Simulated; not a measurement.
# PdNa, PBE with spin-orbit coupling: a self-consistent calculation at fixed positions

Program: an electronic-structure code (development build), plane waves with its own PAW datasets. The cell is a known structure type with other elements put in, then strained and with its atoms displaced. It was generated, and needn't be a real material.

## Input

Lengths are in Å, energies in eV and positions fractional. Keys for the starting density, mixing and convergence are left out.

```yaml
crystal:
  lattice:
    - [3.71988, -0.093149, 0.020694]
    - [-0.093149, 3.749772, -0.02554]
    - [0.020694, -0.02554, 3.574681]
  atoms:
    - { symbol: Pd, position: [0.980112, 0.9978, 0.047027], spin: 1, spin_axis: [0.00579, -0.00714, 0.99996] }
    - { symbol: Na, position: [0.515053, 0.489071, 0.474611] }
kpoints:
  mp_grid: { grid: [5, 5, 5], shift: [0.0, 0.0, 0.5] }
magnetization:
  noncollinear: true
  spin_orbit: true
scf:
  occupations: { method: gaussian, width: 0.04 }
hamiltonian:
  pseudopotentials: { kind: paw_fr }
  xc: pbe
basis:
  ecutwfc: 420
```

## Result

- Free energy: -8460.8798 eV per cell, -4230.4399 eV per atom (its zero depends on the PAW datasets)
- Energy extrapolated to zero smearing: -8460.8794 eV per cell
- Valence electrons: 27
- k-points at the start of the run: 125
- Spin: spinor wavefunctions, with every site's spin moment under 0.01 μB

Electrons near each atom are the smooth valence density's integral over a sphere (radii in Å: Pd 1.40, Na 1.40). The spheres may overlap, only waves up to 11 Å⁻¹ are summed, and the values aren't ionic charges.

| Atom | Electrons |
|---|---|
| Pd 1 | 16.99 |
| Na 2 | 8.28 |

Long-wave Fourier components of the smooth valence density, as its integral over the cell times exp(-iG·r), in electrons:

| h k l | d, Å | Re | Im |
|---|---|---|---|
| 0 1 0 | 3.746 | 6.35 | -0.31 |
| 1 0 0 | 3.716 | 6.22 | 2.37 |
| 0 0 1 | 3.574 | 5.61 | -4.99 |
| 1 -1 0 | 2.706 | 16.9 | 0.16 |
| 0 1 -1 | 2.604 | 16.0 | 2.58 |
| 1 0 1 | 2.590 | 16.3 | -1.34 |
| 1 1 0 | 2.575 | 16.3 | 1.25 |
| 0 1 1 | 2.569 | 15.8 | -1.43 |
| 1 0 -1 | 2.562 | 15.3 | 2.59 |
| 1 -1 1 | 2.176 | 2.62 | -1.52 |
| 1 -1 -1 | 2.139 | 2.25 | 5.03 |
| 1 1 -1 | 2.091 | 1.81 | 4.37 |
| 1 1 1 | 2.087 | 2.40 | -1.97 |
| 0 2 0 | 1.873 | 11.7 | 0.88 |

This state isn't known to be the ground state.
